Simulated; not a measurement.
# GaKO2, r2SCAN: a self-consistent calculation at fixed positions

Program: an electronic-structure code (development build), plane waves with its own PAW datasets. The cell is a known structure type with other elements put in, at an estimated volume, with no exact symmetry. It was generated, and needn't be a real material.

## Input

Lengths are in Å, energies in eV and positions fractional. Keys for the starting density, mixing and convergence are left out.

```yaml
crystal:
  lattice:
    - [3.25466298, -0.03785867, -0.04019364]
    - [-1.66011817, 2.82873317, 0.01814507]
    - [-1.71151335, 0.95142279, 5.94810529]
  atoms:
    - { symbol: Ga, position: [0.49889, 0.492222, 0.501668] }
    - { symbol: K, position: [0.988931, 0.986189, 0.991988] }
    - { symbol: O, position: [0.22276, 0.765539, 0.66849] }
    - { symbol: O, position: [0.77603, 0.235636, 0.332399] }
kpoints:
  mp_grid: { grid: [7, 6, 3], shift: [0.0, 0.0, 0.0] }
magnetization:
  spin_polarized: false
scf:
  occupations: { method: fermi_dirac }
  lower_state_search: "off"
hamiltonian:
  pseudopotentials: { kind: paw }
  xc: r2scan
basis:
  ecutwfc: 500
```

## Result

- Free energy: -6471.9081 eV per cell, -1617.9770 eV per atom (its zero depends on the PAW datasets)
- Energy extrapolated to zero smearing: -6471.9081 eV per cell
- Valence electrons: 34
- k-points at the start of the run: 64
- Spin: not polarised

Electrons near each atom are the smooth valence density's integral over a sphere (radii in Å: Ga 1.40, K 1.40, O 0.95). The spheres may overlap, only waves up to 11 Å⁻¹ are summed, and the values aren't ionic charges.

| Atom | Electrons |
|---|---|
| Ga 1 | 12.13 |
| K 2 | 7.90 |
| O 3 | 5.68 |
| O 4 | 5.66 |

Long-wave Fourier components of the smooth valence density, as the integral over the cell of the density times exp(-iG·r), in electrons:

| h k l | d, Å | Re | Im |
|---|---|---|---|
| 0 0 1 | 5.927 | -9.65 | 0.50 |
| 0 0 2 | 2.964 | 9.14 | 0.34 |
| 1 -1 -1 | 2.818 | -1.71 | -0.03 |
| 0 1 0 | 2.776 | -3.10 | -0.01 |
| 1 0 0 | 2.744 | -2.49 | 0.26 |
| 1 -1 0 | 2.693 | 4.84 | -0.50 |
| 0 1 1 | 2.677 | 5.24 | 0.99 |
| 1 0 -1 | 2.677 | 5.05 | 0.18 |
| 1 -1 -2 | 2.419 | 17.5 | -0.56 |
| 0 1 -1 | 2.377 | 17.9 | 0.60 |
| 1 0 1 | 2.338 | 17.3 | 0.43 |
| 1 0 -2 | 2.218 | 1.18 | -0.27 |
| 0 1 2 | 2.203 | 1.39 | 0.38 |
| 1 -1 1 | 2.199 | 0.74 | 0.53 |

This state isn't known to be the ground state.
